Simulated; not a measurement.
# Sn2P2O6H2, a composed functional: a self-consistent calculation at fixed positions

Program: an electronic-structure code (development build), plane waves with its own PAW datasets. The cell is strained, with displaced atoms. It was generated, and needn't be a real material.

## Input

Lengths are in Å, energies in eV and positions fractional. Keys for the starting density, mixing and convergence are left out.

```yaml
crystal:
  lattice:
    - [4.693816, -0.138063, 4.007585]
    - [3.826242, -6.437368, -0.101427]
    - [2.590433, -0.072964, -4.206769]
  atoms:
    - { symbol: Sn, position: [0.749808, 0.284275, 0.795888] }
    - { symbol: Sn, position: [0.036469, 0.71952, 0.587139] }
    - { symbol: P, position: [0.337944, 0.305003, 0.248145] }
    - { symbol: P, position: [0.636978, 0.702742, 0.011801] }
    - { symbol: O, position: [0.587849, 0.1767, 0.15694] }
    - { symbol: O, position: [0.752735, 0.828578, 0.831223] }
    - { symbol: O, position: [0.167648, 0.43712, 0.975491] }
    - { symbol: O, position: [0.565417, 0.581375, 0.855087] }
    - { symbol: O, position: [0.407383, 0.387662, 0.481401] }
    - { symbol: O, position: [0.779487, 0.606361, 0.389386] }
    - { symbol: H, position: [0.256533, 0.134118, 0.380968] }
    - { symbol: H, position: [0.446387, 0.839947, 0.0315] }
kpoints:
  mp_grid: { grid: [4, 3, 4], shift: [0.5, 0.5, 0.0] }
magnetization:
  spin_polarized: false
scf:
  occupations: { method: cold, width: 0.026 }
  lower_state_search: "off"
hamiltonian:
  pseudopotentials: { kind: paw }
  xc:
    exchange: { pbe: { weight: 1.0, kappa: 0.72, mu: 0.1499 } }
    correlation: pbe
basis:
  ecutwfc: 420
```

## Result

- Free energy: -16812.1057 eV per cell, -1401.0088 eV per atom (its zero depends on the PAW datasets)
- Energy extrapolated to zero smearing: -16812.1057 eV per cell
- Valence electrons: 76
- k-points at the start of the run: 24
- Spin: not polarised

Electrons near each atom are the smooth valence density's integral over a sphere (radii in Å: Sn 1.40, P 1.39, O 0.95, H 0.66). The spheres may overlap, only waves up to 11 Å⁻¹ are summed, and the values aren't ionic charges.

| Atom | Electrons |
|---|---|
| Sn 1 | 12.10 |
| Sn 2 | 12.02 |
| P 3 | 8.96 |
| P 4 | 8.13 |
| O 5 | 5.72 |
| O 6 | 5.81 |
| O 7 | 6.10 |
| O 8 | 5.90 |
| O 9 | 5.88 |
| O 10 | 5.66 |
| H 11 | 0.66 |
| H 12 | 0.90 |

Long-wave Fourier components of the smooth valence density, as its integral over the cell times exp(-iG·r), in electrons:

| h k l | d, Å | Re | Im |
|---|---|---|---|
| 0 1 0 | 6.324 | -19.7 | 0.51 |
| 1 1 0 | 5.598 | -1.39 | 16.3 |
| 1 0 0 | 5.386 | -4.47 | 15.6 |
| 0 1 1 | 4.610 | -4.13 | -11.5 |
| 0 0 1 | 4.495 | 1.85 | 12.8 |
| 1 0 -1 | 4.134 | 1.30 | -0.25 |
| 1 2 0 | 3.550 | 2.46 | -11.4 |
| 1 1 1 | 3.549 | 0.31 | 2.19 |
| 1 1 -1 | 3.463 | -2.45 | -18.3 |
| 1 -1 -1 | 3.458 | -0.03 | 20.6 |
| 1 -1 0 | 3.389 | 2.73 | -9.29 |
| 0 2 1 | 3.251 | -4.11 | -4.79 |
| 1 2 1 | 3.172 | 16.3 | -16.1 |
| 0 2 0 | 3.162 | -16.8 | 0.07 |

This state isn't known to be the ground state.
